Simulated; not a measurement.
# Sb4W2, PBE: a self-consistent calculation at fixed positions

Program: an electronic-structure code (development build), plane waves with its own PAW datasets. The cell is a known structure type with other elements put in, at an estimated volume. It was generated, and needn't be a real material.

## Input

Lengths are in Å, energies in eV and positions fractional. Keys for the starting density, mixing and convergence are left out.

```yaml
crystal:
  lattice:
    - [3.533008, 0.0, 0.0]
    - [1.766504, -6.228952, 0.0]
    - [0.0, 0.0, -5.551631]
  atoms:
    - { symbol: Sb, position: [0.4299, 0.1402, 0.8833] }
    - { symbol: Sb, position: [0.5701, 0.8598, 0.3833] }
    - { symbol: Sb, position: [0.298, 0.404, 0.1997] }
    - { symbol: Sb, position: [0.702, 0.596, 0.6997] }
    - { symbol: W, position: [0.09314, 0.81372, 0.0] }
    - { symbol: W, position: [0.90686, 0.18628, 0.5] }
kpoints:
  mp_grid: { grid: [5, 3, 3], shift: [0.0, 0.5, 0.5] }
magnetization:
  spin_polarized: false
scf:
  occupations: { method: cold, width: 0.017 }
  lower_state_search: "off"
hamiltonian:
  pseudopotentials: { kind: paw }
  xc: pbe
basis:
  ecutwfc: 420
```

## Result

- Free energy: -46703.3713 eV per cell, -7783.8952 eV per atom (its zero depends on the PAW datasets)
- Energy extrapolated to zero smearing: -46703.3713 eV per cell
- Valence electrons: 88
- k-points at the start of the run: 16
- Spin: not polarised

Electrons near each atom are the smooth valence density's integral over a sphere (radii in Å: Sb 1.40, W 1.40). The spheres may overlap, only waves up to 11 Å⁻¹ are summed, and the values aren't ionic charges.

| Atom | Electrons |
|---|---|
| Sb 1 | 13.54 |
| Sb 2 | 13.54 |
| Sb 3 | 13.46 |
| Sb 4 | 13.46 |
| W 5 | 12.46 |
| W 6 | 12.46 |

Long-wave Fourier components of the smooth valence density, as its integral over the cell times exp(-iG·r), in electrons:

| h k l | d, Å | Re | Im |
|---|---|---|---|
| 0 1 0 | 6.229 | 4.41 | 0.00 |
| 0 1 1 | 4.144 | -0.53 | 1.52 |
| 0 1 -1 | 4.144 | 0.53 | 1.52 |
| 1 0 0 | 3.399 | -9.40 | 0.00 |
| 1 1 0 | 3.399 | -9.41 | 0.00 |
| 0 2 0 | 3.115 | -7.62 | 0.00 |
| 1 0 1 | 2.899 | -10.7 | -18.5 |
| 1 0 -1 | 2.899 | 10.7 | -18.5 |
| 1 1 1 | 2.899 | 10.7 | 18.5 |
| 1 1 -1 | 2.899 | -10.7 | 18.5 |
| 0 0 2 | 2.776 | 1.62 | 6.63 |
| 0 2 1 | 2.716 | 25.1 | 1.98 |
| 0 2 -1 | 2.716 | -25.1 | 1.98 |
| 1 2 0 | 2.691 | 6.37 | 0.00 |

This state isn't known to be the ground state.
